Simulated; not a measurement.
# Cu6S6, a composed functional: a self-consistent calculation at fixed positions

Program: an electronic-structure code (development build), plane waves with its own PAW datasets. The cell matches entry 1010920 of the Crystallography Open Database, at 0.961 times its volume per atom.

## Input

Lengths are in Å, energies in eV and positions fractional. Keys for the starting density, mixing and convergence are left out.

```yaml
crystal:
  lattice:
    - [3.75180322, 0.0, 0.0]
    - [-1.87590161, 3.2491583, 0.0]
    - [0.0, 0.0, 16.2130693]
  atoms:
    - { symbol: Cu, position: [0.3333, 0.6667, 0.75] }
    - { symbol: Cu, position: [0.6666, 0.3333, 0.25] }
    - { symbol: Cu, position: [0.3333, 0.6667, 0.093] }
    - { symbol: Cu, position: [0.6666, 0.3333, 0.593] }
    - { symbol: Cu, position: [0.3333, 0.6667, 0.407] }
    - { symbol: Cu, position: [0.6667, 0.3334, 0.907] }
    - { symbol: S, position: [0.0, 0.0, 0.126] }
    - { symbol: S, position: [0.0, 0.0, 0.626] }
    - { symbol: S, position: [0.0, 0.0, 0.374] }
    - { symbol: S, position: [0.0, 0.0, 0.874] }
    - { symbol: S, position: [0.0, 0.0, 0.0] }
    - { symbol: S, position: [0.0, 0.0, 0.5] }
kpoints:
  mp_grid: { grid: [6, 6, 2], shift: [0.0, 0.0, 0.0] }
magnetization:
  spin_polarized: false
scf:
  occupations: { method: gaussian, width: 0.0128 }
  lower_state_search: "off"
hamiltonian:
  pseudopotentials: { kind: paw }
  xc: { exchange: { b88: 0.18, slater: 0.82 }, correlation: pbe }
basis:
  ecutwfc: 420
```

## Result

- Free energy: -44429.7099 eV per cell, -3702.4758 eV per atom (its zero depends on the PAW datasets)
- Energy extrapolated to zero smearing: -44429.7096 eV per cell
- Valence electrons: 150
- k-points at the start of the run: 40
- Spin: not polarised

Electrons near each atom are the smooth valence density's integral over a sphere (radii in Å: Cu 1.40, S 1.32). The spheres may overlap, only waves up to 11 Å⁻¹ are summed, and the values aren't ionic charges.

| Atom | Electrons |
|---|---|
| Cu 1 | 17.92 |
| Cu 2 | 17.92 |
| Cu 3 | 18.88 |
| Cu 4 | 18.88 |
| Cu 5 | 18.88 |
| Cu 6 | 18.88 |
| S 7 | 5.66 |
| S 8 | 5.66 |
| S 9 | 5.66 |
| S 10 | 5.66 |
| S 11 | 5.76 |
| S 12 | 5.76 |

Long-wave Fourier components of the smooth valence density, as its integral over the cell times exp(-iG·r), in electrons:

| h k l | d, Å | Re | Im |
|---|---|---|---|
| 0 0 2 | 8.107 | 2.40 | 0.00 |
| 0 0 4 | 4.053 | -20.0 | 0.00 |
| 0 1 0 | 3.249 | -27.8 | 0.00 |
| 1 0 0 | 3.249 | -27.8 | -0.01 |
| 1 -1 0 | 3.249 | -27.8 | -0.01 |
| 0 1 1 | 3.186 | 2.69 | 0.00 |
| 0 1 -1 | 3.186 | -2.70 | 0.01 |
| 1 0 1 | 3.186 | -2.69 | 0.01 |
| 1 0 -1 | 3.186 | 2.71 | 0.00 |
| 1 -1 1 | 3.186 | 2.70 | 0.00 |
| 1 -1 -1 | 3.186 | -2.70 | 0.00 |
| 0 1 2 | 3.016 | 8.14 | -0.01 |
| 0 1 -2 | 3.016 | 8.15 | 0.01 |
| 1 0 2 | 3.016 | 8.15 | 0.01 |

This state isn't known to be the ground state.
